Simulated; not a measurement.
# GaHGeCa, a composed functional: a self-consistent calculation at fixed positions

Program: an electronic-structure code (development build), plane waves with its own PAW datasets. The cell matches entry 4124018 of the Crystallography Open Database, at 1.015 times its volume per atom.

## Input

Lengths are in Å, energies in eV and positions fractional. Keys for the starting density, mixing and convergence are left out.

```yaml
crystal:
  lattice:
    - [2.085956, 3.612977, 0.0]
    - [-2.085956, 3.612977, 0.0]
    - [0.0, 0.0, 4.823795]
  atoms:
    - { symbol: Ga, position: [0.6667, 0.6666, 0.5652] }
    - { symbol: H, position: [0.6667, 0.6666, 0.9293] }
    - { symbol: Ge, position: [0.3333, 0.3334, 0.4243] }
    - { symbol: Ca, position: [0.0, 0.0, 0.0] }
kpoints:
  mp_grid: { grid: [5, 5, 4], shift: [0.0, 0.0, 0.0] }
magnetization:
  spin_polarized: false
scf:
  occupations: { method: fermi_dirac, width: 0.0176 }
  lower_state_search: "off"
hamiltonian:
  pseudopotentials: { kind: paw }
  xc: { exchange: r2scan, correlation: pbe }
basis:
  ecutwfc: 500
```

## Result

- Free energy: -9931.9485 eV per cell, -2482.9871 eV per atom (its zero depends on the PAW datasets)
- Energy extrapolated to zero smearing: -9931.9485 eV per cell
- Valence electrons: 38
- k-points at the start of the run: 33
- Spin: not polarised

Electrons near each atom are the smooth valence density's integral over a sphere (radii in Å: Ga 1.40, H 0.66, Ge 1.40, Ca 1.40). The spheres may overlap, only waves up to 11 Å⁻¹ are summed, and the values aren't ionic charges.

| Atom | Electrons |
|---|---|
| Ga 1 | 12.28 |
| H 2 | 0.69 |
| Ge 3 | 13.17 |
| Ca 4 | 8.40 |

Long-wave Fourier components of the smooth valence density, as its integral over the cell times exp(-iG·r), in electrons:

| h k l | d, Å | Re | Im |
|---|---|---|---|
| 0 0 1 | 4.824 | -12.4 | -0.72 |
| 0 1 0 | 3.613 | -4.44 | -0.02 |
| 1 0 0 | 3.613 | -4.43 | -0.02 |
| 1 1 0 | 3.613 | -4.43 | 0.02 |
| 0 1 1 | 2.892 | 6.24 | 1.04 |
| 0 1 -1 | 2.892 | 20.5 | 0.52 |
| 1 0 1 | 2.892 | 6.23 | 1.04 |
| 1 0 -1 | 2.892 | 20.5 | 0.52 |
| 1 1 1 | 2.892 | 20.5 | -0.52 |
| 1 1 -1 | 2.892 | 6.23 | -1.04 |
| 0 0 2 | 2.412 | 15.3 | 1.43 |
| 1 -1 0 | 2.086 | 18.9 | 0.00 |
| 1 2 0 | 2.086 | 18.9 | 0.00 |
| 2 1 0 | 2.086 | 18.9 | 0.00 |

This state isn't known to be the ground state.
